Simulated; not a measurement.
# Al2O4Cu2, r2SCAN +U: a self-consistent calculation at fixed positions

Program: an electronic-structure code (development build), plane waves with its own PAW datasets. The cell matches entry 1537362 of the Crystallography Open Database, at 1.026 times its volume per atom.

## Input

Lengths are in Å, energies in eV and positions fractional. Keys for the starting density, mixing and convergence are left out.

```yaml
crystal:
  lattice:
    - [11.19176381, 2.80080016, 0.0]
    - [10.49085023, 4.11349275, 2.47412469]
    - [11.19176381, 1.31269259, 2.47412469]
  atoms:
    - { symbol: Al, position: [0.25, 0.25, 0.25] }
    - { symbol: Al, position: [0.75, 0.75, 0.75] }
    - { symbol: O, position: [0.06, 0.06, 0.06] }
    - { symbol: O, position: [0.56, 0.56, 0.56] }
    - { symbol: O, position: [0.44, 0.44, 0.44] }
    - { symbol: O, position: [0.94, 0.94, 0.94] }
    - { symbol: Cu, position: [0.0, 0.0, 0.0], spin: 1.0 }
    - { symbol: Cu, position: [0.5, 0.5, 0.5], spin: 1.0 }
kpoints:
  mp_grid: { grid: [7, 7, 7], shift: [0.5, 0.5, 0.5] }
magnetization:
  spin_polarized: true
scf:
  occupations: { method: fermi_dirac }
  lower_state_search: "off"
hamiltonian:
  pseudopotentials: { kind: paw }
  xc: r2scan
  hubbard:
    projectors: all-electron-ortho-atomic
    sites:
      - { l: p, u_eff: 5.69, site: 2 }
      - { l: p, u_eff: 5.69, site: 3 }
      - { l: p, u_eff: 5.69, site: 4 }
      - { l: p, u_eff: 5.69, site: 5 }
      - { l: d, u_eff: 3.75, site: 6 }
      - { l: d, u_eff: 3.75, site: 7 }
total_charge: 2
basis:
  ecutwfc: 500
```

## Result

- Free energy: -16630.2245 eV per cell, -2078.7781 eV per atom (its zero depends on the PAW datasets)
- Energy extrapolated to zero smearing: -16630.2059 eV per cell
- Valence electrons: 66
- k-points at the start of the run: 172 (the crystal's symmetry wasn't imposed)
- Spin: collinear
- Total spin moment of the cell: about 2.0 μB

Electrons near each atom are the smooth valence density's integral over a sphere (radii in Å: Al 1.40, O 0.95, Cu 1.40). The spheres may overlap, only waves up to 11 Å⁻¹ are summed, and the values aren't ionic charges. The spin moments are the program's own, from other spheres that don't overlap.

| Atom | Electrons | Spin moment, μB |
|---|---|---|
| Al 1 | 4.32 | 0.00 |
| Al 2 | 4.32 | 0.00 |
| O 3 | 5.77 | 0.45 |
| O 4 | 5.89 | 0.15 |
| O 5 | 5.89 | 0.15 |
| O 6 | 5.77 | 0.45 |
| Cu 7 | 18.02 | 0.26 |
| Cu 8 | 17.94 | 0.55 |

Long-wave Fourier components of the smooth valence density, as its integral over the cell times exp(-iG·r), in electrons:

| h k l | d, Å | Re | Im |
|---|---|---|---|
| 2 2 2 | 5.708 | 16.7 | 0.00 |
| 3 3 3 | 3.805 | 0.28 | 0.00 |
| 4 4 4 | 2.854 | 25.6 | 0.00 |
| 0 0 1 | 2.494 | -0.13 | 0.00 |
| 0 1 0 | 2.494 | -0.13 | 0.00 |
| 1 0 0 | 2.494 | -0.13 | 0.00 |
| 1 1 0 | 2.474 | 37.4 | 0.00 |
| 1 0 1 | 2.474 | 37.4 | 0.00 |
| 0 1 1 | 2.474 | 37.4 | 0.00 |
| 1 1 2 | 2.400 | 26.9 | 0.00 |
| 1 2 1 | 2.400 | 26.9 | 0.00 |
| 2 1 1 | 2.400 | 26.9 | 0.00 |
| 2 2 1 | 2.349 | 0.14 | 0.00 |
| 2 1 2 | 2.349 | 0.14 | 0.00 |

This state isn't known to be the ground state.
